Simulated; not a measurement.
# Ge4Nd4In2, r2SCAN +U: a self-consistent calculation at fixed positions

Program: an electronic-structure code (development build), plane waves with its own PAW datasets. The cell matches entry 1536957 of the Crystallography Open Database, at 1.041 times its volume per atom.

## Input

Lengths are in Å, energies in eV and positions fractional. Keys for the starting density, mixing and convergence are left out.

```yaml
crystal:
  lattice:
    - [7.59697756, 0.0, 0.0]
    - [0.0, 7.59697756, 0.0]
    - [0.0, 0.0, 4.38316012]
  atoms:
    - { symbol: Ge, position: [0.38086, 0.88086, 0.0] }
    - { symbol: Ge, position: [0.11914, 0.38086, 0.0] }
    - { symbol: Ge, position: [0.61914, 0.11914, 0.0] }
    - { symbol: Ge, position: [0.88086, 0.61914, 0.0] }
    - { symbol: Nd, position: [0.17894, 0.67894, 0.5], spin: 3.0 }
    - { symbol: Nd, position: [0.32106, 0.17894, 0.5], spin: 3.0 }
    - { symbol: Nd, position: [0.82106, 0.32106, 0.5], spin: 3.0 }
    - { symbol: Nd, position: [0.67894, 0.82106, 0.5], spin: 3.0 }
    - { symbol: In, position: [0.0, 0.0, 0.0] }
    - { symbol: In, position: [0.5, 0.5, 0.0] }
kpoints:
  mp_grid: { grid: [3, 3, 4], shift: [0.0, 0.0, 0.5] }
magnetization:
  spin_polarized: true
scf:
  occupations: { method: fermi_dirac, width: 0.0201 }
hamiltonian:
  pseudopotentials: { kind: paw }
  xc: r2scan
  hubbard:
    projectors: all-electron-ortho-atomic
    sites: [{ species: Nd, l: f, u_eff: 6.3 }]
basis:
  ecutwfc: 500
```

## Result

- Free energy: -57822.9504 eV per cell, -5782.2950 eV per atom (its zero depends on the PAW datasets)
- Energy extrapolated to zero smearing: -57822.9473 eV per cell
- Valence electrons: 138
- k-points at the start of the run: 18 (the crystal's symmetry wasn't imposed)
- Spin: collinear
- Total spin moment of the cell: about 13.0 μB

Electrons near each atom are the smooth valence density's integral over a sphere (radii in Å: Ge 1.40, Nd 1.40, In 1.40). The spheres may overlap, only waves up to 11 Å⁻¹ are summed, and the values aren't ionic charges. The spin moments are the program's own, from other spheres that don't overlap.

| Atom | Electrons | Spin moment, μB |
|---|---|---|
| Ge 1 | 13.07 | -0.03 |
| Ge 2 | 13.07 | -0.03 |
| Ge 3 | 13.07 | -0.03 |
| Ge 4 | 13.07 | -0.03 |
| Nd 5 | 11.45 | 3.11 |
| Nd 6 | 11.45 | 3.11 |
| Nd 7 | 11.45 | 3.11 |
| Nd 8 | 11.45 | 3.11 |
| In 9 | 11.47 | -0.01 |
| In 10 | 11.47 | -0.01 |

Long-wave Fourier components of the smooth valence density, as its integral over the cell times exp(-iG·r), in electrons:

| h k l | d, Å | Re | Im |
|---|---|---|---|
| 1 1 0 | 5.372 | -12.9 | 0.00 |
| 1 -1 0 | 5.372 | -12.9 | 0.00 |
| 0 0 1 | 4.383 | 28.4 | 0.00 |
| 0 2 0 | 3.799 | 0.49 | 0.00 |
| 2 0 0 | 3.799 | 0.49 | 0.00 |
| 1 2 0 | 3.397 | 7.45 | 0.00 |
| 1 -2 0 | 3.397 | -7.45 | 0.00 |
| 2 1 0 | 3.397 | -7.45 | 0.00 |
| 2 -1 0 | 3.397 | 7.45 | 0.00 |
| 0 2 1 | 2.871 | 32.4 | 0.00 |
| 0 2 -1 | 2.871 | 32.4 | 0.00 |
| 2 0 1 | 2.871 | 32.4 | 0.00 |
| 2 0 -1 | 2.871 | 32.4 | 0.00 |
| 2 2 0 | 2.686 | 22.6 | 0.00 |

This state isn't known to be the ground state. An open f shell has many self-consistent states, and a run often ends in a higher one.
